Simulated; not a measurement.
# Si2Ru2Er, r2SCAN: a self-consistent calculation at fixed positions

Program: an electronic-structure code (development build), plane waves with its own PAW datasets. The cell is a known structure type with other elements put in, then strained and with its atoms displaced. It was generated, and needn't be a real material.

## Input

Lengths are in Å, energies in eV and positions fractional. Keys for the starting density, mixing and convergence are left out.

```yaml
crystal:
  lattice:
    - [0.037652, 4.221534, 0.021739]
    - [4.185493, 0.037652, 0.034]
    - [2.072341, 2.104508, -4.796524]
  atoms:
    - { symbol: Si, position: [0.340531, 0.342816, 0.272527] }
    - { symbol: Si, position: [0.624357, 0.585849, 0.770193] }
    - { symbol: Ru, position: [0.70073, 0.175509, 0.491362] }
    - { symbol: Ru, position: [0.216663, 0.705011, 0.500333] }
    - { symbol: Er, position: [0.014182, 0.990256, 0.974677] }
kpoints:
  mp_grid: { grid: [5, 5, 4], shift: [0.5, 0.5, 0.5] }
magnetization:
  spin_polarized: false
scf:
  occupations: { method: methfessel_paxton, width: 0.0468 }
  lower_state_search: standard
hamiltonian:
  pseudopotentials: { kind: paw }
  xc: r2scan
basis:
  ecutwfc: 500
```

## Result

- Free energy: -25159.5991 eV per cell, -5031.9198 eV per atom (its zero depends on the PAW datasets)
- Energy extrapolated to zero smearing: -25159.5970 eV per cell
- Valence electrons: 62
- k-points at the start of the run: 50
- Spin: not polarised

Electrons near each atom are the smooth valence density's integral over a sphere (radii in Å: Si 1.40, Ru 1.40, Er 1.40). The spheres may overlap, only waves up to 11 Å⁻¹ are summed, and the values aren't ionic charges.

| Atom | Electrons |
|---|---|
| Si 1 | 4.09 |
| Si 2 | 3.79 |
| Ru 3 | 15.42 |
| Ru 4 | 15.43 |
| Er 5 | 19.94 |

Long-wave Fourier components of the smooth valence density, as its integral over the cell times exp(-iG·r), in electrons:

| h k l | d, Å | Re | Im |
|---|---|---|---|
| 0 0 1 | 4.824 | -8.22 | 2.21 |
| 1 0 0 | 3.881 | 13.2 | -2.08 |
| 0 1 0 | 3.862 | 16.0 | 1.20 |
| 1 0 1 | 3.853 | 15.5 | 1.74 |
| 0 1 1 | 3.817 | 11.1 | 2.30 |
| 1 1 1 | 2.998 | 1.50 | -9.51 |
| 1 -1 0 | 2.946 | -2.71 | -0.19 |
| 1 0 -1 | 2.571 | 13.9 | -2.89 |
| 0 1 -1 | 2.570 | 12.8 | -1.35 |
| 1 1 0 | 2.568 | 25.9 | 9.34 |
| 1 0 2 | 2.546 | 11.7 | 2.27 |
| 0 1 2 | 2.530 | 14.9 | 5.71 |
| 1 1 2 | 2.525 | 24.5 | 13.7 |
| 1 -1 1 | 2.519 | 28.8 | -1.38 |

This state isn't known to be the ground state.
